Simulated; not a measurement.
# BaCaV4O8, PBE +U: a self-consistent calculation at fixed positions

Program: an electronic-structure code (development build), plane waves with its own PAW datasets. The cell is a known structure type with other elements put in, at an estimated volume. It was generated, and needn't be a real material.

## Input

Lengths are in Å, energies in eV and positions fractional. Keys for the starting density, mixing and convergence are left out.

```yaml
crystal:
  lattice:
    - [5.55396497, 0.0, 0.0]
    - [-2.77698299, 4.80987522, 0.0]
    - [0.0, 0.0, 7.91237173]
  atoms:
    - { symbol: Ba, position: [0.0, 0.0, 0.0] }
    - { symbol: Ca, position: [0.0, 0.0, 0.5] }
    - { symbol: V, position: [0.3333, 0.6667, 0.2364] }
    - { symbol: V, position: [0.3333, 0.6667, 0.7636] }
    - { symbol: V, position: [0.6667, 0.3333, 0.7636] }
    - { symbol: V, position: [0.6667, 0.3333, 0.2364] }
    - { symbol: O, position: [0.3333, 0.6667, 0.0] }
    - { symbol: O, position: [0.6667, 0.3333, 0.0] }
    - { symbol: O, position: [0.3297, 0.0, 0.3092] }
    - { symbol: O, position: [0.0, 0.3297, 0.3092] }
    - { symbol: O, position: [0.6703, 0.6703, 0.3092] }
    - { symbol: O, position: [0.0, 0.6703, 0.6908] }
    - { symbol: O, position: [0.6703, 0.0, 0.6908] }
    - { symbol: O, position: [0.3297, 0.3297, 0.6908] }
kpoints:
  mp_grid: { grid: [4, 4, 3], shift: [0.0, 0.0, 0.0] }
magnetization:
  spin_polarized: true
scf:
  occupations: { method: fermi_dirac }
hamiltonian:
  pseudopotentials: { kind: paw }
  xc: pbe
  hubbard:
    projectors: all-electron-ortho-atomic
    sites: [{ species: V, l: d, u_eff: 4.72 }]
basis:
  ecutwfc: 420
```

## Result

- Free energy: -23956.5512 eV per cell, -1711.1822 eV per atom (its zero depends on the PAW datasets)
- Energy extrapolated to zero smearing: -23956.5512 eV per cell
- Valence electrons: 120
- k-points at the start of the run: 26 (the crystal's symmetry wasn't imposed)
- Spin: collinear
- Total spin moment of the cell: about 0.0 μB

Electrons near each atom are the smooth valence density's integral over a sphere (radii in Å: Ba 1.40, Ca 1.40, V 1.40, O 0.95). The spheres may overlap, only waves up to 11 Å⁻¹ are summed, and the values aren't ionic charges. The spin moments are the program's own, from other spheres that don't overlap.

| Atom | Electrons | Spin moment, μB |
|---|---|---|
| Ba 1 | 7.31 | 0.00 |
| Ca 2 | 8.55 | 0.00 |
| V 3 | 12.76 | 1.48 |
| V 4 | 12.76 | -1.48 |
| V 5 | 12.76 | -1.48 |
| V 6 | 12.76 | 1.48 |
| O 7 | 5.74 | 0.00 |
| O 8 | 5.74 | 0.00 |
| O 9 | 5.71 | -0.02 |
| O 10 | 5.71 | -0.02 |
| O 11 | 5.71 | -0.02 |
| O 12 | 5.71 | 0.02 |
| O 13 | 5.71 | 0.02 |
| O 14 | 5.71 | 0.02 |

Long-wave Fourier components of the smooth valence density, as its integral over the cell times exp(-iG·r), in electrons:

| h k l | d, Å | Re | Im |
|---|---|---|---|
| 0 0 1 | 7.912 | 2.29 | 0.00 |
| 0 1 0 | 4.810 | -12.1 | 0.00 |
| 1 -1 0 | 4.810 | -12.2 | 0.00 |
| 1 0 0 | 4.810 | -12.1 | 0.00 |
| 0 1 1 | 4.110 | -8.83 | 0.00 |
| 0 1 -1 | 4.110 | -8.83 | 0.00 |
| 1 -1 1 | 4.110 | -8.83 | 0.00 |
| 1 -1 -1 | 4.110 | -8.83 | 0.00 |
| 1 0 1 | 4.110 | -8.83 | 0.00 |
| 1 0 -1 | 4.110 | -8.83 | 0.00 |
| 0 0 2 | 3.956 | -38.6 | 0.00 |
| 0 1 2 | 3.055 | 20.8 | 0.00 |
| 0 1 -2 | 3.055 | 20.8 | 0.00 |
| 1 -1 2 | 3.055 | 20.8 | 0.00 |

This state isn't known to be the ground state.
